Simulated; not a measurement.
# ScSe, a composed functional: a self-consistent calculation at fixed positions

Program: an electronic-structure code (development build), plane waves with its own PAW datasets. The cell is a known structure type with other elements put in, then strained and with its atoms displaced. It was generated, and needn't be a real material.

## Input

Lengths are in Å, energies in eV and positions fractional. Keys for the starting density, mixing and convergence are left out.

```yaml
crystal:
  lattice:
    - [-0.019039, 2.77127, 2.829243]
    - [2.795958, 0.000541, 2.809663]
    - [2.81743, 2.773161, -0.02093]
  atoms:
    - { symbol: Sc, position: [0.058552, 0.001372, 0.966955] }
    - { symbol: Se, position: [0.481738, 0.473653, 0.560989] }
kpoints:
  mp_grid: { grid: [3, 3, 3], shift: [0, 0, 0] }
magnetization:
  spin_polarized: false
scf:
  occupations: { method: fermi_dirac }
hamiltonian:
  pseudopotentials: { kind: paw }
  xc:
    exchange: pbe
    correlation: pbe
    exx: { coeff: 0.289, omega: 0.169 }
basis:
  ecutwfc: 420
```

## Result

The hybrid ran on the mesh above. Its free energy and density were then corrected to a 6×6×6 mesh, by adding the change that a PBE run showed between the two meshes.

- Free energy: -7609.8414 eV per cell, -3804.9207 eV per atom (its zero depends on the PAW datasets)
- Valence electrons: 27
- k-points at the start of the run: 14
- Spin: not polarised

Electrons near each atom are the smooth valence density's integral over a sphere (radii in Å: Sc 1.40, Se 1.40). The spheres may overlap, only waves up to 11 Å⁻¹ are summed, and the values aren't ionic charges.

| Atom | Electrons |
|---|---|
| Sc 1 | 9.47 |
| Se 2 | 15.20 |

Long-wave Fourier components of the smooth valence density, as the integral over the cell of the density times exp(-iG·r), in electrons:

| h k l | d, Å | Re | Im |
|---|---|---|---|
| 0 0 1 | 3.256 | -4.09 | 5.75 |
| 1 0 0 | 3.253 | -5.18 | -3.78 |
| 1 1 1 | 3.225 | -4.88 | 0.06 |
| 0 1 0 | 3.224 | -4.67 | -1.96 |
| 1 1 0 | 2.830 | 15.5 | 0.68 |
| 0 1 1 | 2.816 | 16.0 | -1.06 |
| 1 0 1 | 2.772 | 15.7 | -3.66 |
| 1 0 -1 | 2.010 | 10.3 | 1.50 |
| 1 2 1 | 1.982 | 11.6 | -0.22 |
| 0 1 -1 | 1.981 | 10.5 | 3.15 |
| 2 1 1 | 1.980 | 11.1 | -1.95 |
| 1 1 2 | 1.976 | 10.8 | -3.43 |
| 1 -1 0 | 1.975 | 11.4 | -1.80 |
| 1 1 -1 | 1.709 | -2.45 | -5.77 |

This state isn't known to be the ground state.
